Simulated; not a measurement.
# Ga4Cl4Te4, a composed functional: a self-consistent calculation at fixed positions

Program: an electronic-structure code (development build), plane waves with its own PAW datasets. The cell matches entry 7221395 of the Crystallography Open Database, at 1.022 times its volume per atom.

## Input

Lengths are in Å, energies in eV and positions fractional. Keys for the starting density, mixing and convergence are left out.

```yaml
crystal:
  lattice:
    - [5.893621, 0.0, 0.0]
    - [0.0, 14.568887, 0.0]
    - [0.0, 0.0, 4.111032]
  atoms:
    - { symbol: Ga, position: [0.0208, 0.3135, 0.0] }
    - { symbol: Ga, position: [0.9792, 0.6865, 0.0] }
    - { symbol: Ga, position: [0.5208, 0.1865, 0.5] }
    - { symbol: Ga, position: [0.4792, 0.8135, 0.5] }
    - { symbol: Cl, position: [0.2636, 0.428, 0.0] }
    - { symbol: Cl, position: [0.7364, 0.572, 0.0] }
    - { symbol: Cl, position: [0.7636, 0.072, 0.5] }
    - { symbol: Cl, position: [0.2364, 0.928, 0.5] }
    - { symbol: Te, position: [0.245, 0.1563, 0.0] }
    - { symbol: Te, position: [0.755, 0.8437, 0.0] }
    - { symbol: Te, position: [0.745, 0.3437, 0.5] }
    - { symbol: Te, position: [0.255, 0.6563, 0.5] }
kpoints:
  mp_grid: { grid: [3, 2, 5], shift: [0.0, 0.0, 0.0] }
magnetization:
  spin_polarized: false
scf:
  occupations: { method: fermi_dirac }
  lower_state_search: "off"
hamiltonian:
  pseudopotentials: { kind: paw }
  xc:
    exchange: { pbe: { weight: 1.0, kappa: 0.858, mu: 0.2733 } }
    correlation: pbe
basis:
  ecutwfc: 420
```

## Result

- Free energy: -47719.0425 eV per cell, -3976.5869 eV per atom (its zero depends on the PAW datasets)
- Energy extrapolated to zero smearing: -47719.0425 eV per cell
- Valence electrons: 144
- k-points at the start of the run: 12
- Spin: not polarised

Electrons near each atom are the smooth valence density's integral over a sphere (radii in Å: Ga 1.40, Cl 1.28, Te 1.40). The spheres may overlap, only waves up to 11 Å⁻¹ are summed, and the values aren't ionic charges.

| Atom | Electrons |
|---|---|
| Ga 1 | 12.12 |
| Ga 2 | 12.12 |
| Ga 3 | 12.12 |
| Ga 4 | 12.12 |
| Cl 5 | 6.23 |
| Cl 6 | 6.23 |
| Cl 7 | 6.23 |
| Cl 8 | 6.23 |
| Te 9 | 14.14 |
| Te 10 | 14.14 |
| Te 11 | 14.14 |
| Te 12 | 14.14 |

Long-wave Fourier components of the smooth valence density, as its integral over the cell times exp(-iG·r), in electrons:

| h k l | d, Å | Re | Im |
|---|---|---|---|
| 0 2 0 | 7.284 | -39.7 | 0.00 |
| 1 1 0 | 5.463 | -14.7 | 0.00 |
| 1 -1 0 | 5.463 | -14.7 | 0.00 |
| 1 2 0 | 4.582 | -25.1 | 0.00 |
| 1 -2 0 | 4.582 | 25.1 | 0.00 |
| 0 1 1 | 3.957 | -7.39 | 0.00 |
| 0 1 -1 | 3.957 | -7.39 | 0.00 |
| 1 3 0 | 3.748 | 35.9 | 0.00 |
| 1 -3 0 | 3.748 | 35.9 | 0.00 |
| 0 4 0 | 3.642 | -35.7 | 0.00 |
| 1 0 1 | 3.372 | 38.0 | 0.00 |
| 1 0 -1 | 3.372 | 38.0 | 0.00 |
| 1 1 1 | 3.285 | -45.2 | 0.00 |
| 1 1 -1 | 3.285 | -45.2 | 0.00 |

This state isn't known to be the ground state.
